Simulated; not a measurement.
# As2, a composed functional: a self-consistent calculation at fixed positions

Program: an electronic-structure code (development build), plane waves with its own PAW datasets. The system is an isolated atom, molecule or cluster in a periodic box.

## Input

Lengths are in Å, energies in eV and positions fractional. Keys for the starting density, mixing and convergence are left out.

```yaml
crystal:
  lattice:
    - [8.977984, 0.0, 0.0]
    - [0.0, 7.703396, 0.0]
    - [0.0, 0.0, 7.962855]
  atoms:
    - { symbol: As, position: [0.395225618, 0.475689066, 0.450240591], spin: 1.0 }
    - { symbol: As, position: [0.604774382, 0.524310934, 0.549759409], spin: 1.0 }
kpoints:
  mp_grid: { grid: [1, 1, 1], shift: [0, 0, 0] }
magnetization:
  spin_polarized: true
scf:
  occupations: { method: fermi_dirac }
hamiltonian:
  pseudopotentials: { kind: paw }
  xc:
    exchange: pbe
    correlation: pbe
    exx: { coeff: 0.451, omega: 0.221 }
basis:
  ecutwfc: 420
```

## Result

- Free energy: -9714.4345 eV per cell, -4857.2173 eV per atom (its zero depends on the PAW datasets)
- Valence electrons: 30
- k-points at the start of the run: 1
- Spin: collinear, with every site's spin moment under 0.01 μB

Electrons near each atom are the smooth valence density's integral over a sphere (radii in Å: As 1.40). The spheres may overlap, only waves up to 11 Å⁻¹ are summed, and the values aren't ionic charges.

| Atom | Electrons |
|---|---|
| As 1 | 14.04 |
| As 2 | 14.04 |

Long-wave Fourier components of the smooth valence density, as its integral over the cell times exp(-iG·r), in electrons:

| h k l | d, Å | Re | Im |
|---|---|---|---|
| 1 0 0 | 8.978 | -22.5 | 0.00 |
| 0 0 1 | 7.963 | -26.6 | 0.00 |
| 0 1 0 | 7.703 | -27.5 | 0.00 |
| 1 0 1 | 5.957 | 15.1 | 0.00 |
| 1 0 -1 | 5.957 | 25.0 | 0.00 |
| 1 1 0 | 5.846 | 18.3 | 0.00 |
| 1 -1 0 | 5.846 | 23.1 | 0.00 |
| 0 1 1 | 5.537 | 23.3 | 0.00 |
| 0 1 -1 | 5.537 | 25.8 | 0.00 |
| 1 1 1 | 4.713 | -10.9 | 0.00 |
| 1 1 -1 | 4.713 | -21.9 | 0.00 |
| 1 -1 1 | 4.713 | -17.0 | 0.00 |
| 1 -1 -1 | 4.713 | -24.4 | 0.00 |
| 2 0 0 | 4.489 | 6.32 | 0.00 |

This state isn't known to be the ground state.
